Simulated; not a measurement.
# Li4Yb2, HSE06: a self-consistent calculation at fixed positions

Program: an electronic-structure code (development build), plane waves with its own PAW datasets. The cell is a known structure type with other elements put in, at an estimated volume. It was generated, and needn't be a real material.

## Input

Lengths are in Å, energies in eV and positions fractional. Keys for the starting density, mixing and convergence are left out.

```yaml
crystal:
  lattice:
    - [0.0, 4.266374, 4.266374]
    - [4.266374, 0.0, 4.266374]
    - [4.266374, 4.266374, 0.0]
  atoms:
    - { symbol: Li, position: [0.625, 0.625, 0.625] }
    - { symbol: Li, position: [0.125, 0.625, 0.625] }
    - { symbol: Li, position: [0.625, 0.625, 0.125] }
    - { symbol: Li, position: [0.625, 0.125, 0.625] }
    - { symbol: Yb, position: [0.0, 0.0, 0.0] }
    - { symbol: Yb, position: [0.25, 0.25, 0.25] }
kpoints:
  mp_grid: { grid: [2, 2, 2], shift: [0, 0, 0] }
magnetization:
  spin_polarized: false
scf:
  occupations: { method: gaussian, width: 0.1979 }
hamiltonian:
  pseudopotentials: { kind: paw }
  xc: hse06
basis:
  ecutwfc: 420
```

## Result

The hybrid ran on the mesh above. Its free energy and density were then corrected to a 4×4×4 mesh, by adding the change that a PBE run showed between the two meshes.

- Free energy: -28406.4698 eV per cell, -4734.4116 eV per atom (its zero depends on the PAW datasets)
- Valence electrons: 60
- k-points at the start of the run: 3
- Spin: not polarised

Electrons near each atom are the smooth valence density's integral over a sphere (radii in Å: Li 1.40, Yb 1.40). The spheres may overlap, only waves up to 11 Å⁻¹ are summed, and the values aren't ionic charges.

| Atom | Electrons |
|---|---|
| Li 1 | 2.53 |
| Li 2 | 2.53 |
| Li 3 | 2.53 |
| Li 4 | 2.53 |
| Yb 5 | 22.02 |
| Yb 6 | 22.02 |

Long-wave Fourier components of the smooth valence density, as the integral over the cell of the density times exp(-iG·r), in electrons:

| h k l | d, Å | Re | Im |
|---|---|---|---|
| 0 0 1 | 4.926 | 17.0 | -17.0 |
| 0 1 0 | 4.926 | 17.0 | -17.0 |
| 1 0 0 | 4.926 | 17.0 | -17.0 |
| 1 1 1 | 4.926 | 17.0 | 17.0 |
| 0 1 -1 | 3.017 | 33.1 | 0.00 |
| 1 0 -1 | 3.017 | 33.1 | 0.00 |
| 1 1 2 | 3.017 | 33.1 | 0.00 |
| 1 2 1 | 3.017 | 33.1 | 0.00 |
| 1 -1 0 | 3.017 | 33.1 | 0.00 |
| 2 1 1 | 3.017 | 33.1 | 0.00 |
| 0 1 2 | 2.573 | 17.4 | 17.4 |
| 0 2 1 | 2.573 | 17.4 | 17.4 |
| 1 0 2 | 2.573 | 17.4 | 17.4 |
| 1 1 -1 | 2.573 | 17.4 | -17.4 |

This state isn't known to be the ground state.
